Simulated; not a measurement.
# RbAlF4, PBE: a self-consistent calculation at fixed positions

Program: an electronic-structure code (development build), plane waves with its own PAW datasets. The cell is strained, with displaced atoms. It was generated, and needn't be a real material.

## Input

Lengths are in Å, energies in eV and positions fractional. Keys for the starting density, mixing and convergence are left out.

```yaml
crystal:
  lattice:
    - [3.802387, -0.00846, 0.017503]
    - [-0.00846, 3.640341, -0.008531]
    - [0.03017, -0.014704, 6.606408]
  atoms:
    - { symbol: Rb, position: [0.534456, 0.446864, 0.503905] }
    - { symbol: Al, position: [0.922073, 0.0478, 0.012246] }
    - { symbol: F, position: [0.546858, 0.028979, 0.980637] }
    - { symbol: F, position: [0.991062, 0.509721, 0.978857] }
    - { symbol: F, position: [0.001638, 0.032205, 0.281895] }
    - { symbol: F, position: [0.011905, 0.012002, 0.717639] }
kpoints:
  mp_grid: { grid: [5, 5, 3], shift: [0.0, 0.5, 0.5] }
magnetization:
  spin_polarized: false
scf:
  occupations: { method: fermi_dirac }
  lower_state_search: "off"
hamiltonian:
  pseudopotentials: { kind: paw }
  xc: pbe
basis:
  ecutwfc: 420
```

## Result

- Free energy: -7045.1093 eV per cell, -1174.1849 eV per atom (its zero depends on the PAW datasets)
- Energy extrapolated to zero smearing: -7045.1093 eV per cell
- Valence electrons: 40
- k-points at the start of the run: 38
- Spin: not polarised

Electrons near each atom are the smooth valence density's integral over a sphere (radii in Å: Rb 1.40, Al 1.40, F 0.96). The spheres may overlap, only waves up to 11 Å⁻¹ are summed, and the values aren't ionic charges.

| Atom | Electrons |
|---|---|
| Rb 1 | 7.46 |
| Al 2 | 5.74 |
| F 3 | 6.90 |
| F 4 | 6.81 |
| F 5 | 6.74 |
| F 6 | 6.72 |

Long-wave Fourier components of the smooth valence density, as its integral over the cell times exp(-iG·r), in electrons:

| h k l | d, Å | Re | Im |
|---|---|---|---|
| 0 0 1 | 6.606 | 5.17 | 1.82 |
| 1 0 0 | 3.802 | 7.98 | 3.20 |
| 0 1 0 | 3.640 | 7.69 | -4.33 |
| 1 0 1 | 3.308 | 3.03 | 1.38 |
| 0 0 2 | 3.303 | 5.68 | 2.54 |
| 1 0 -1 | 3.282 | 2.75 | 1.47 |
| 0 1 -1 | 3.194 | 2.99 | 1.02 |
| 0 1 1 | 3.182 | 1.76 | 0.84 |
| 1 -1 0 | 2.635 | 3.00 | -0.57 |
| 1 1 0 | 2.623 | 3.98 | 1.04 |
| 1 0 2 | 2.505 | -12.5 | 3.12 |
| 1 0 -2 | 2.482 | -11.3 | 2.65 |
| 1 -1 1 | 2.456 | -13.2 | 0.52 |
| 0 1 -2 | 2.452 | -12.0 | -0.30 |

This state isn't known to be the ground state.
